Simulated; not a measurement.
# F8Cu2K4, PBE: a self-consistent calculation at fixed positions

Program: an electronic-structure code (development build), plane waves with its own PAW datasets. The cell is a slab in vacuum. It was generated, and needn't be a real material.

## Input

Lengths are in Å, energies in eV and positions fractional. Keys for the starting density, mixing and convergence are left out.

```yaml
crystal:
  lattice:
    - [5.945942, 0.0, 0.0]
    - [0.039058, -5.960155, 0.0]
    - [0.0, 0.0, 17.417912]
  atoms:
    - { symbol: F, position: [0.748727, 0.989332, 0.192572] }
    - { symbol: F, position: [0.239587, 0.468587, 0.181759] }
    - { symbol: F, position: [0.746612, 0.510634, 0.190748] }
    - { symbol: F, position: [0.278865, 0.945803, 0.187146] }
    - { symbol: Cu, position: [0.017351, 0.235176, 0.191022] }
    - { symbol: Cu, position: [0.480647, 0.725161, 0.187905] }
    - { symbol: F, position: [0.020074, 0.206312, 0.303743] }
    - { symbol: F, position: [0.493296, 0.738168, 0.06757] }
    - { symbol: F, position: [0.000132, 0.242312, 0.073915] }
    - { symbol: F, position: [0.504382, 0.720087, 0.307279] }
    - { symbol: K, position: [0.00435, 0.738023, 0.089678] }
    - { symbol: K, position: [0.507628, 0.219117, 0.298209] }
    - { symbol: K, position: [0.999652, 0.713759, 0.291181] }
    - { symbol: K, position: [0.508019, 0.261145, 0.085808] }
kpoints:
  mp_grid: { grid: [3, 3, 1], shift: [0.0, 0.5, 0.0] }
magnetization:
  spin_polarized: false
scf:
  occupations: { method: fermi_dirac }
  lower_state_search: "off"
hamiltonian:
  pseudopotentials: { kind: paw }
  xc: pbe
basis:
  ecutwfc: 420
```

## Result

- Free energy: -25876.5150 eV per cell, -1848.3225 eV per atom (its zero depends on the PAW datasets)
- Energy extrapolated to zero smearing: -25876.4064 eV per cell
- Valence electrons: 130
- k-points at the start of the run: 5
- Spin: not polarised

Electrons near each atom are the smooth valence density's integral over a sphere (radii in Å: F 0.96, Cu 1.40, K 1.40). The spheres may overlap, only waves up to 11 Å⁻¹ are summed, and the values aren't ionic charges.

| Atom | Electrons |
|---|---|
| F 1 | 6.67 |
| F 2 | 6.72 |
| F 3 | 6.68 |
| F 4 | 6.74 |
| Cu 5 | 18.54 |
| Cu 6 | 18.90 |
| F 7 | 6.66 |
| F 8 | 6.64 |
| F 9 | 6.65 |
| F 10 | 6.65 |
| K 11 | 7.81 |
| K 12 | 7.79 |
| K 13 | 7.81 |
| K 14 | 7.81 |

Long-wave Fourier components of the smooth valence density, as its integral over the cell times exp(-iG·r), in electrons:

| h k l | d, Å | Re | Im |
|---|---|---|---|
| 0 0 1 | 17.418 | 42.5 | -106 |
| 0 0 2 | 8.709 | -54.3 | -52.2 |
| 0 1 0 | 5.960 | -2.24 | 1.81 |
| 1 0 0 | 5.946 | -0.98 | -4.23 |
| 0 0 3 | 5.806 | -31.3 | 13.6 |
| 0 1 1 | 5.639 | -0.53 | 2.43 |
| 0 1 -1 | 5.639 | -3.51 | -0.37 |
| 1 0 1 | 5.627 | -3.96 | -1.71 |
| 1 0 -1 | 5.627 | 3.20 | -2.21 |
| 0 1 2 | 4.919 | 1.21 | 1.77 |
| 0 1 -2 | 4.919 | -1.89 | -3.53 |
| 1 0 2 | 4.910 | -4.20 | 1.74 |
| 1 0 -2 | 4.910 | 2.24 | 2.13 |
| 0 0 4 | 4.354 | -0.54 | 10.3 |

This state isn't known to be the ground state.
